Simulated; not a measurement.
# FCa, HSE06: a self-consistent calculation at fixed positions

Program: an electronic-structure code (development build), plane waves with its own PAW datasets. The system is an isolated atom, molecule or cluster in a periodic box.

## Input

Lengths are in Å, energies in eV and positions fractional. Keys for the starting density, mixing and convergence are left out.

```yaml
crystal:
  lattice:
    - [10.292264, 0.0, 0.0]
    - [0.0, 10.292264, 0.0]
    - [0.0, 0.0, 10.292264]
  atoms:
    - { symbol: F, position: [0.5, 0.5, 0.40380361], spin: 0.5 }
    - { symbol: Ca, position: [0.5, 0.5, 0.59619639], spin: 0.5 }
kpoints:
  mp_grid: { grid: [1, 1, 1], shift: [0, 0, 0] }
magnetization:
  spin_polarized: true
scf:
  occupations: { method: fermi_dirac }
hamiltonian:
  pseudopotentials: { kind: paw }
  xc: hse06
basis:
  ecutwfc: 420
```

## Result

- Free energy: -2625.9836 eV per cell, -1312.9918 eV per atom (its zero depends on the PAW datasets)
- Valence electrons: 17
- k-points at the start of the run: 1
- Spin: collinear
- Total spin moment of the cell: about 1.0 μB

Electrons near each atom are the smooth valence density's integral over a sphere (radii in Å: F 0.96, Ca 1.40). The spheres may overlap, only waves up to 11 Å⁻¹ are summed, and the values aren't ionic charges. The spin moments are the program's own, from other spheres that don't overlap.

| Atom | Electrons | Spin moment, μB |
|---|---|---|
| F 1 | 6.72 | 0.00 |
| Ca 2 | 8.50 | 0.03 |

Long-wave Fourier components of the smooth valence density, as its integral over the cell times exp(-iG·r), in electrons:

| h k l | d, Å | Re | Im |
|---|---|---|---|
| 0 0 1 | 10.292 | -13.2 | 0.97 |
| 0 1 0 | 10.292 | -16.2 | 0.00 |
| 1 0 0 | 10.292 | -16.2 | 0.00 |
| 0 1 1 | 7.278 | 12.7 | -0.76 |
| 0 1 -1 | 7.278 | 12.7 | 0.76 |
| 1 0 1 | 7.278 | 12.7 | -0.76 |
| 1 0 -1 | 7.278 | 12.7 | 0.76 |
| 1 1 0 | 7.278 | 15.5 | 0.00 |
| 1 -1 0 | 7.278 | 15.5 | 0.00 |
| 1 1 1 | 5.942 | -12.2 | 0.60 |
| 1 1 -1 | 5.942 | -12.2 | -0.60 |
| 1 -1 1 | 5.942 | -12.2 | 0.60 |
| 1 -1 -1 | 5.942 | -12.2 | -0.60 |
| 0 0 2 | 5.146 | 4.89 | -0.67 |

This state isn't known to be the ground state.
